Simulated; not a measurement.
# Sr3As3Na3, PBE: a self-consistent calculation at fixed positions

Program: an electronic-structure code (development build), plane waves with its own PAW datasets. The cell is strained, with displaced atoms. It was generated, and needn't be a real material.

## Input

Lengths are in Å, energies in eV and positions fractional. Keys for the starting density, mixing and convergence are left out.

```yaml
crystal:
  lattice:
    - [3.792505, 6.617963, -0.094741]
    - [-3.607799, 6.511323, 0.007686]
    - [-0.059986, -0.029435, 4.460551]
  atoms:
    - { symbol: Sr, position: [0.600613, 0.405697, 0.48038] }
    - { symbol: Sr, position: [0.441812, 0.997506, 0.512273] }
    - { symbol: Sr, position: [0.009621, 0.571595, 0.455031] }
    - { symbol: As, position: [0.9975, 0.010953, 0.528954] }
    - { symbol: As, position: [0.360016, 0.301739, 0.993251] }
    - { symbol: As, position: [0.662605, 0.659966, 0.057466] }
    - { symbol: Na, position: [0.219841, 0.750051, 0.975515] }
    - { symbol: Na, position: [0.744113, 0.995695, 0.981707] }
    - { symbol: Na, position: [0.992773, 0.274567, 0.965993] }
kpoints:
  mp_grid: { grid: [3, 3, 4], shift: [0.0, 0.0, 0.5] }
magnetization:
  spin_polarized: false
scf:
  occupations: { method: fermi_dirac }
  lower_state_search: "off"
hamiltonian:
  pseudopotentials: { kind: paw }
  xc: pbe
basis:
  ecutwfc: 420
```

## Result

- Free energy: -29666.7223 eV per cell, -3296.3025 eV per atom (its zero depends on the PAW datasets)
- Energy extrapolated to zero smearing: -29666.7222 eV per cell
- Valence electrons: 102
- k-points at the start of the run: 18
- Spin: not polarised

Electrons near each atom are the smooth valence density's integral over a sphere (radii in Å: Sr 1.40, As 1.40, Na 1.40). The spheres may overlap, only waves up to 11 Å⁻¹ are summed, and the values aren't ionic charges.

| Atom | Electrons |
|---|---|
| Sr 1 | 8.13 |
| Sr 2 | 8.12 |
| Sr 3 | 8.10 |
| As 4 | 14.12 |
| As 5 | 14.20 |
| As 6 | 14.21 |
| Na 7 | 8.44 |
| Na 8 | 8.51 |
| Na 9 | 8.49 |

Long-wave Fourier components of the smooth valence density, as the integral over the cell of the density times exp(-iG·r), in electrons:

| h k l | d, Å | Re | Im |
|---|---|---|---|
| 1 1 0 | 6.562 | 0.60 | 0.79 |
| 1 0 0 | 6.523 | 1.20 | 3.29 |
| 0 1 0 | 6.367 | 3.02 | -2.94 |
| 0 0 1 | 4.459 | 14.9 | -0.17 |
| 2 1 0 | 3.813 | 24.8 | -4.77 |
| 1 0 -1 | 3.734 | -16.3 | -4.56 |
| 1 2 0 | 3.720 | 18.4 | 8.58 |
| 1 1 -1 | 3.710 | -9.39 | -2.95 |
| 1 -1 0 | 3.698 | 16.5 | -0.07 |
| 0 1 1 | 3.682 | -5.97 | 7.18 |
| 1 1 1 | 3.667 | -14.5 | 6.59 |
| 1 0 1 | 3.631 | -7.12 | 3.77 |
| 0 1 -1 | 3.623 | -15.3 | -7.08 |
| 2 2 0 | 3.281 | 3.69 | -0.30 |

This state isn't known to be the ground state.
